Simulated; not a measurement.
# Ag4P4Eu4, r2SCAN: a self-consistent calculation at fixed positions

Program: an electronic-structure code (development build), plane waves with its own PAW datasets. The cell is a slab in vacuum. It was generated, and needn't be a real material.

## Input

Lengths are in Å, energies in eV and positions fractional. Keys for the starting density, mixing and convergence are left out.

```yaml
crystal:
  lattice:
    - [16.249554, 0.0, 0.0]
    - [-0.506652, 4.343782, 0.0]
    - [0.0, 0.0, 19.80714421]
  atoms:
    - { symbol: Ag, position: [0.743092, 0.360922, 0.42913809] }
    - { symbol: Ag, position: [0.225645, 0.610012, 0.51643957] }
    - { symbol: Ag, position: [0.49044, 0.738695, 0.4323407] }
    - { symbol: Ag, position: [0.957814, 0.97366, 0.524393] }
    - { symbol: P, position: [0.97004, 0.519092, 0.45793258] }
    - { symbol: P, position: [0.452712, 0.715385, 0.55663266] }
    - { symbol: P, position: [0.725209, 0.840768, 0.48939987] }
    - { symbol: P, position: [0.206967, 0.081429, 0.57086191] }
    - { symbol: Eu, position: [0.33992, 0.140063, 0.4739259] }
    - { symbol: Eu, position: [0.827407, 0.361961, 0.55307956] }
    - { symbol: Eu, position: [0.112553, 0.038385, 0.43038861] }
    - { symbol: Eu, position: [0.585082, 0.292711, 0.51065293] }
kpoints:
  mp_grid: { grid: [2, 4, 1], shift: [0.5, 0.5, 0.0] }
magnetization:
  spin_polarized: false
scf:
  occupations: { method: fermi_dirac }
hamiltonian:
  pseudopotentials: { kind: paw }
  xc: r2scan
efield:
  axis: 3
  dipole_correction: true
  amplitude: -0.044
basis:
  ecutwfc: 500
```

## Result

- Free energy: -68542.0145 eV per cell, -5711.8345 eV per atom (its zero depends on the PAW datasets)
- Energy extrapolated to zero smearing: -68541.6752 eV per cell
- Valence electrons: 164
- k-points at the start of the run: 4
- Spin: not polarised

Electrons near each atom are the smooth valence density's integral over a sphere (radii in Å: Ag 1.40, P 1.39, Eu 1.40). The spheres may overlap, only waves up to 11 Å⁻¹ are summed, and the values aren't ionic charges.

| Atom | Electrons |
|---|---|
| Ag 1 | 18.10 |
| Ag 2 | 18.21 |
| Ag 3 | 18.05 |
| Ag 4 | 18.12 |
| P 5 | 4.35 |
| P 6 | 4.21 |
| P 7 | 4.47 |
| P 8 | 4.36 |
| Eu 9 | 14.67 |
| Eu 10 | 14.76 |
| Eu 11 | 14.65 |
| Eu 12 | 14.65 |

Long-wave Fourier components of the smooth valence density, as the integral over the cell of the density times exp(-iG·r), in electrons:

| h k l | d, Å | Re | Im |
|---|---|---|---|
| 0 0 1 | 19.807 | -154 | -11.9 |
| 1 0 0 | 16.140 | -0.77 | 1.77 |
| 1 0 1 | 12.512 | 0.64 | 5.47 |
| 1 0 -1 | 12.512 | 0.53 | -7.54 |
| 0 0 2 | 9.904 | 127 | 20.2 |
| 1 0 2 | 8.441 | 0.32 | -13.2 |
| 1 0 -2 | 8.441 | -0.56 | 11.0 |
| 2 0 0 | 8.070 | -7.07 | 2.77 |
| 2 0 1 | 7.474 | -0.53 | -5.59 |
| 2 0 -1 | 7.474 | 13.9 | -0.76 |
| 0 0 3 | 6.602 | -90.4 | -22.3 |
| 2 0 2 | 6.256 | 7.02 | 8.23 |
| 2 0 -2 | 6.256 | -18.2 | 0.03 |
| 1 0 3 | 6.111 | -2.22 | 20.6 |

This state isn't known to be the ground state. Spin polarisation was switched off, and a magnetic state may lie much lower.
